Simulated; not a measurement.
# Te4K4Mn2, a composed functional: a self-consistent calculation at fixed positions

Program: an electronic-structure code (development build), plane waves with its own PAW datasets. The cell is disordered. It was generated, and needn't be a real material.

## Input

Lengths are in Å, energies in eV and positions fractional. Keys for the starting density, mixing and convergence are left out.

```yaml
crystal:
  lattice:
    - [8.620695, -0.187542, -1.033419]
    - [0.844409, 6.3007, -0.341607]
    - [0.339529, 0.001688, 6.655963]
  atoms:
    - { symbol: Te, position: [0.960816, 0.094428, 0.668259] }
    - { symbol: Te, position: [0.977821, 0.665495, 0.001585] }
    - { symbol: Te, position: [0.253474, 0.818921, 0.678477] }
    - { symbol: Te, position: [0.001375, 0.099709, 0.182417] }
    - { symbol: K, position: [0.669953, 0.389828, 0.320726] }
    - { symbol: K, position: [0.612367, 0.946414, 0.666001] }
    - { symbol: K, position: [0.389291, 0.863404, 0.162392] }
    - { symbol: K, position: [0.257007, 0.318303, 0.515472] }
    - { symbol: Mn, position: [0.277298, 0.380292, 0.021814] }
    - { symbol: Mn, position: [0.55994, 0.464549, 0.821714] }
kpoints:
  mp_grid: { grid: [2, 3, 3], shift: [0.5, 0.5, 0.0] }
magnetization:
  spin_polarized: false
scf:
  occupations: { method: fermi_dirac }
  lower_state_search: "off"
hamiltonian:
  pseudopotentials: { kind: paw }
  xc: { exchange: rpw86, correlation: pbe }
basis:
  ecutwfc: 420
```

## Result

- Free energy: -42188.3209 eV per cell, -4218.8321 eV per atom (its zero depends on the PAW datasets)
- Energy extrapolated to zero smearing: -42187.9032 eV per cell
- Valence electrons: 130
- k-points at the start of the run: 9
- Spin: not polarised

Electrons near each atom are the smooth valence density's integral over a sphere (radii in Å: Te 1.40, K 1.40, Mn 1.40). The spheres may overlap, only waves up to 11 Å⁻¹ are summed, and the values aren't ionic charges.

| Atom | Electrons |
|---|---|
| Te 1 | 14.03 |
| Te 2 | 13.95 |
| Te 3 | 14.08 |
| Te 4 | 13.99 |
| K 5 | 7.84 |
| K 6 | 7.87 |
| K 7 | 7.86 |
| K 8 | 7.90 |
| Mn 9 | 13.88 |
| Mn 10 | 13.91 |

Long-wave Fourier components of the smooth valence density, as its integral over the cell times exp(-iG·r), in electrons:

| h k l | d, Å | Re | Im |
|---|---|---|---|
| 1 0 0 | 8.608 | 11.3 | -19.2 |
| 0 0 1 | 6.644 | 15.7 | 16.6 |
| 0 1 0 | 6.318 | 1.37 | -7.15 |
| 1 0 -1 | 5.428 | 5.03 | 4.09 |
| 1 1 0 | 5.395 | 26.3 | -2.68 |
| 1 0 1 | 5.105 | 7.42 | -13.9 |
| 1 -1 0 | 4.837 | 18.0 | 3.30 |
| 0 1 -1 | 4.670 | -9.75 | 4.98 |
| 0 1 1 | 4.492 | -29.9 | 6.68 |
| 1 1 -1 | 4.346 | -4.16 | 2.13 |
| 2 0 0 | 4.304 | 11.7 | 0.62 |
| 1 1 1 | 4.046 | -13.5 | 24.6 |
| 1 -1 -1 | 3.921 | 7.13 | -8.06 |
| 1 -1 1 | 3.900 | 7.42 | -7.42 |

This state isn't known to be the ground state.
